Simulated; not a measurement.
# WBr6, HSE06: a self-consistent calculation at fixed positions

Program: an electronic-structure code (development build), plane waves with its own PAW datasets. The cell is a known structure type with other elements put in, then strained and with its atoms displaced. It was generated, and needn't be a real material.

## Input

Lengths are in Å, energies in eV and positions fractional. Keys for the starting density, mixing and convergence are left out.

```yaml
crystal:
  lattice:
    - [3.422327, 5.528203, 0.198515]
    - [-3.073355, 5.326724, 0.027155]
    - [-3.03318, 1.827402, 6.078153]
  atoms:
    - { symbol: W, position: [0.002231, 0.986475, 0.998178] }
    - { symbol: Br, position: [0.384803, 0.795113, 0.231599] }
    - { symbol: Br, position: [0.839037, 0.134158, 0.24119] }
    - { symbol: Br, position: [0.072174, 0.534286, 0.20825] }
    - { symbol: Br, position: [0.652975, 0.160599, 0.75546] }
    - { symbol: Br, position: [0.200924, 0.844768, 0.770132] }
    - { symbol: Br, position: [0.920303, 0.406766, 0.784502] }
kpoints:
  mp_grid: { grid: [2, 2, 2], shift: [0, 0, 0] }
magnetization:
  spin_polarized: false
scf:
  occupations: { method: fermi_dirac, width: 0.0129 }
hamiltonian:
  pseudopotentials: { kind: paw }
  xc: hse06
basis:
  ecutwfc: 420
```

## Result

The hybrid ran on the mesh above. Its free energy and density were then corrected to a 3×4×3 mesh, by adding the change that a PBE run showed between the two meshes.

- Free energy: -27095.8979 eV per cell, -3870.8426 eV per atom (its zero depends on the PAW datasets)
- Valence electrons: 56
- k-points at the start of the run: 8
- Spin: not polarised

Electrons near each atom are the smooth valence density's integral over a sphere (radii in Å: W 1.40, Br 1.40). The spheres may overlap, only waves up to 11 Å⁻¹ are summed, and the values aren't ionic charges.

| Atom | Electrons |
|---|---|
| W 1 | 13.16 |
| Br 2 | 6.19 |
| Br 3 | 6.26 |
| Br 4 | 6.26 |
| Br 5 | 6.27 |
| Br 6 | 6.32 |
| Br 7 | 6.50 |

Long-wave Fourier components of the smooth valence density, as its integral over the cell times exp(-iG·r), in electrons:

| h k l | d, Å | Re | Im |
|---|---|---|---|
| 0 0 1 | 6.117 | 16.2 | 0.11 |
| 1 0 0 | 5.561 | 17.9 | 0.29 |
| 0 1 1 | 5.162 | 14.4 | 2.95 |
| 1 1 0 | 5.143 | 18.5 | -1.10 |
| 1 1 1 | 4.744 | 10.3 | 1.39 |
| 1 0 -1 | 4.719 | 15.0 | -0.55 |
| 0 1 0 | 4.711 | 11.5 | 0.26 |
| 1 0 1 | 3.696 | 7.88 | -0.77 |
| 0 1 2 | 3.462 | 7.80 | 2.12 |
| 1 1 -1 | 3.437 | 7.65 | -0.88 |
| 2 1 0 | 3.240 | 1.55 | 0.49 |
| 1 -1 -1 | 3.240 | -2.42 | 1.15 |
| 1 1 2 | 3.093 | 3.91 | 2.46 |
| 1 2 1 | 3.075 | -0.23 | -0.74 |

This state isn't known to be the ground state.
